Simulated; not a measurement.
# Pt4P8Ga, PBE: a self-consistent calculation at fixed positions

Program: an electronic-structure code (development build), plane waves with its own PAW datasets. The cell is a crystal's, with a point defect. It was generated, and needn't be a real material.

## Input

Lengths are in Å, energies in eV and positions fractional. Keys for the starting density, mixing and convergence are left out.

```yaml
crystal:
  lattice:
    - [5.991281, 0.018214, -0.037936]
    - [0.018214, 5.918129, 0.052631]
    - [-0.037936, 0.052631, 5.864011]
  atoms:
    - { symbol: Pt, position: [0.014299, 0.004949, 0.986956] }
    - { symbol: Pt, position: [0.509732, 0.995302, 0.486311] }
    - { symbol: Pt, position: [0.501149, 0.506308, 0.007678] }
    - { symbol: Pt, position: [0.003346, 0.508197, 0.480071] }
    - { symbol: P, position: [0.41736, 0.422975, 0.393227] }
    - { symbol: P, position: [0.113139, 0.630188, 0.887337] }
    - { symbol: P, position: [0.889596, 0.128076, 0.575042] }
    - { symbol: P, position: [0.614328, 0.874538, 0.114417] }
    - { symbol: P, position: [0.62401, 0.57851, 0.605531] }
    - { symbol: P, position: [0.910441, 0.375761, 0.106595] }
    - { symbol: P, position: [0.105873, 0.919363, 0.358315] }
    - { symbol: P, position: [0.373907, 0.090977, 0.913739] }
    - { symbol: Ga, position: [0.328295, 0.379356, 0.69257] }
kpoints:
  mp_grid: { grid: [3, 3, 3], shift: [0.5, 0.0, 0.5] }
magnetization:
  spin_polarized: false
scf:
  occupations: { method: fermi_dirac }
  lower_state_search: "off"
hamiltonian:
  pseudopotentials: { kind: paw }
  xc: pbe
basis:
  ecutwfc: 420
```

## Result

- Free energy: -59920.0940 eV per cell, -4609.2380 eV per atom (its zero depends on the PAW datasets)
- Energy extrapolated to zero smearing: -59919.9998 eV per cell
- Valence electrons: 125
- k-points at the start of the run: 14
- Spin: not polarised

Electrons near each atom are the smooth valence density's integral over a sphere (radii in Å: Pt 1.40, P 1.39, Ga 1.40). The spheres may overlap, only waves up to 11 Å⁻¹ are summed, and the values aren't ionic charges.

| Atom | Electrons |
|---|---|
| Pt 1 | 17.36 |
| Pt 2 | 17.02 |
| Pt 3 | 17.36 |
| Pt 4 | 17.26 |
| P 5 | 5.72 |
| P 6 | 4.82 |
| P 7 | 4.74 |
| P 8 | 4.73 |
| P 9 | 5.18 |
| P 10 | 4.68 |
| P 11 | 4.79 |
| P 12 | 5.07 |
| Ga 13 | 13.88 |

Long-wave Fourier components of the smooth valence density, as its integral over the cell times exp(-iG·r), in electrons:

| h k l | d, Å | Re | Im |
|---|---|---|---|
| 1 0 0 | 5.991 | -5.11 | -10.7 |
| 0 1 0 | 5.917 | -8.58 | -6.68 |
| 0 0 1 | 5.863 | -3.83 | 6.39 |
| 1 1 0 | 4.223 | -1.15 | 7.45 |
| 1 0 -1 | 4.218 | -6.83 | 3.63 |
| 0 1 1 | 4.203 | 10.6 | -3.25 |
| 1 -1 0 | 4.197 | 10.6 | 3.64 |
| 1 0 1 | 4.163 | 11.1 | -3.53 |
| 0 1 -1 | 4.128 | -3.07 | 8.61 |
| 1 -1 -1 | 3.448 | 38.7 | -13.1 |
| 1 1 1 | 3.433 | 31.2 | -6.41 |
| 1 1 -1 | 3.421 | 48.8 | -6.57 |
| 1 -1 1 | 3.378 | 34.5 | 8.28 |
| 2 0 0 | 2.995 | 40.9 | 3.35 |

This state isn't known to be the ground state.
